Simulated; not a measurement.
# S14K2AsP3In2, r2SCAN: a self-consistent calculation at fixed positions

Program: an electronic-structure code (development build), plane waves with its own PAW datasets. The cell is a crystal's, with a point defect. It was generated, and needn't be a real material.

## Input

Lengths are in Å, energies in eV and positions fractional. Keys for the starting density, mixing and convergence are left out.

```yaml
crystal:
  lattice:
    - [4.335316, 4.940234, -0.037604]
    - [4.285647, -4.896633, 0.007803]
    - [1.968849, 0.06658, -12.333178]
  atoms:
    - { symbol: S, position: [0.702046, 0.645756, 0.132386] }
    - { symbol: S, position: [0.711346, 0.634296, 0.651591] }
    - { symbol: S, position: [0.35806, 0.280575, 0.349923] }
    - { symbol: S, position: [0.389755, 0.284952, 0.838013] }
    - { symbol: S, position: [0.892252, 0.543241, 0.408241] }
    - { symbol: S, position: [0.894447, 0.519566, 0.910451] }
    - { symbol: S, position: [0.49258, 0.095461, 0.095229] }
    - { symbol: S, position: [0.447553, 0.098991, 0.604282] }
    - { symbol: K, position: [0.944114, 0.077004, 0.239937] }
    - { symbol: K, position: [0.929813, 0.144896, 0.744602] }
    - { symbol: As, position: [0.96783, 0.640498, 0.030467] }
    - { symbol: P, position: [0.96589, 0.62971, 0.545501] }
    - { symbol: P, position: [0.366119, 0.029721, 0.463291] }
    - { symbol: P, position: [0.351479, 0.035775, 0.949502] }
    - { symbol: In, position: [0.527179, 0.457975, 0.990246] }
    - { symbol: In, position: [0.522742, 0.518135, 0.496399] }
    - { symbol: S, position: [0.017983, 0.947359, 0.005087] }
    - { symbol: S, position: [0.066536, 0.97171, 0.500244] }
    - { symbol: S, position: [0.191043, 0.496108, 0.133621] }
    - { symbol: S, position: [0.197107, 0.52178, 0.625924] }
    - { symbol: S, position: [0.467547, 0.849281, 0.37243] }
    - { symbol: S, position: [0.47174, 0.828275, 0.881211] }
kpoints:
  mp_grid: { grid: [3, 3, 2], shift: [0.5, 0.0, 0.5] }
magnetization:
  spin_polarized: false
scf:
  occupations: { method: fermi_dirac }
  lower_state_search: "off"
hamiltonian:
  pseudopotentials: { kind: paw }
  xc: r2scan
basis:
  ecutwfc: 500
```

## Result

- Free energy: -34140.0119 eV per cell, -1551.8187 eV per atom (its zero depends on the PAW datasets)
- Energy extrapolated to zero smearing: -34140.0119 eV per cell
- Valence electrons: 158
- k-points at the start of the run: 9
- Spin: not polarised

Electrons near each atom are the smooth valence density's integral over a sphere (radii in Å: S 1.32, K 1.40, As 1.40, P 1.39, In 1.40). The spheres may overlap, only waves up to 11 Å⁻¹ are summed, and the values aren't ionic charges.

| Atom | Electrons |
|---|---|
| S 1 | 5.55 |
| S 2 | 5.49 |
| S 3 | 5.43 |
| S 4 | 5.53 |
| S 5 | 5.56 |
| S 6 | 5.96 |
| S 7 | 5.33 |
| S 8 | 5.51 |
| K 9 | 7.81 |
| K 10 | 7.81 |
| As 11 | 15.57 |
| P 12 | 5.56 |
| P 13 | 6.26 |
| P 14 | 5.65 |
| In 15 | 11.50 |
| In 16 | 11.40 |
| S 17 | 5.72 |
| S 18 | 5.67 |
| S 19 | 5.27 |
| S 20 | 5.46 |
| S 21 | 5.71 |
| S 22 | 5.65 |

Long-wave Fourier components of the smooth valence density, as its integral over the cell times exp(-iG·r), in electrons:

| h k l | d, Å | Re | Im |
|---|---|---|---|
| 0 0 1 | 12.326 | 10.3 | -0.36 |
| 1 0 0 | 6.462 | -4.64 | -0.25 |
| 0 1 0 | 6.408 | -19.1 | 6.03 |
| 0 0 2 | 6.163 | 39.9 | -4.05 |
| 1 0 1 | 6.051 | 8.88 | 2.77 |
| 0 1 1 | 5.974 | -1.98 | 1.97 |
| 1 0 -1 | 5.443 | 9.42 | 8.66 |
| 0 1 -1 | 5.435 | -9.62 | 5.99 |
| 1 -1 0 | 4.918 | 16.6 | -23.4 |
| 1 0 2 | 4.777 | -6.16 | -14.6 |
| 0 1 2 | 4.722 | -17.8 | 26.6 |
| 1 -1 1 | 4.582 | -5.62 | -12.0 |
| 1 -1 -1 | 4.553 | -3.90 | -7.86 |
| 1 1 0 | 4.254 | -6.29 | -0.03 |

This state isn't known to be the ground state.
